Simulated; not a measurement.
# B4Nd2, a composed functional: a self-consistent calculation at fixed positions

Program: an electronic-structure code (development build), plane waves with its own PAW datasets. The cell is a known structure type with other elements put in, at an estimated volume. It was generated, and needn't be a real material.

## Input

Lengths are in Å, energies in eV and positions fractional. Keys for the starting density, mixing and convergence are left out.

```yaml
crystal:
  lattice:
    - [0.0, 3.660338, 0.0]
    - [3.660338, 0.0, 0.0]
    - [1.830169, 1.830169, -6.036753]
  atoms:
    - { symbol: B, position: [0.416, 0.416, 0.168] }
    - { symbol: B, position: [0.166, 0.666, 0.668] }
    - { symbol: B, position: [0.334, 0.834, 0.332] }
    - { symbol: B, position: [0.584, 0.584, 0.832] }
    - { symbol: Nd, position: [0.0, 0.0, 0.0] }
    - { symbol: Nd, position: [0.75, 0.25, 0.5] }
kpoints:
  mp_grid: { grid: [5, 5, 3], shift: [0.5, 0.5, 0.5] }
magnetization:
  spin_polarized: false
scf:
  occupations: { method: gaussian, width: 0.0442 }
  lower_state_search: "off"
hamiltonian:
  pseudopotentials: { kind: paw }
  xc: { exchange: { slater: 0.49, b88: 0.51 }, correlation: pbe }
basis:
  ecutwfc: 420
```

## Result

- Free energy: -15042.2856 eV per cell, -2507.0476 eV per atom (its zero depends on the PAW datasets)
- Energy extrapolated to zero smearing: -15042.2607 eV per cell
- Valence electrons: 40
- k-points at the start of the run: 24
- Spin: not polarised

Electrons near each atom are the smooth valence density's integral over a sphere (radii in Å: B 1.15, Nd 1.40). The spheres may overlap, only waves up to 11 Å⁻¹ are summed, and the values aren't ionic charges.

| Atom | Electrons |
|---|---|
| B 1 | 2.67 |
| B 2 | 2.67 |
| B 3 | 2.67 |
| B 4 | 2.67 |
| Nd 5 | 11.69 |
| Nd 6 | 11.69 |

Long-wave Fourier components of the smooth valence density, as its integral over the cell times exp(-iG·r), in electrons:

| h k l | d, Å | Re | Im |
|---|---|---|---|
| 0 1 0 | 3.503 | 4.92 | -4.92 |
| 1 0 0 | 3.503 | 4.92 | 4.92 |
| 0 1 1 | 3.503 | 4.92 | 4.92 |
| 1 0 1 | 3.503 | 4.92 | -4.92 |
| 0 0 2 | 3.018 | 10.2 | 0.00 |
| 0 1 2 | 2.708 | 5.59 | -5.59 |
| 0 1 -1 | 2.708 | 5.59 | 5.59 |
| 1 0 2 | 2.708 | 5.59 | 5.59 |
| 1 0 -1 | 2.708 | 5.59 | -5.59 |
| 1 1 0 | 2.379 | 10.6 | 0.00 |
| 1 1 2 | 2.379 | 10.6 | 0.00 |
| 1 -1 1 | 2.379 | 10.6 | 0.00 |
| 1 -1 -1 | 2.379 | 10.6 | 0.00 |
| 0 1 -2 | 2.016 | 3.91 | -3.91 |

This state isn't known to be the ground state.
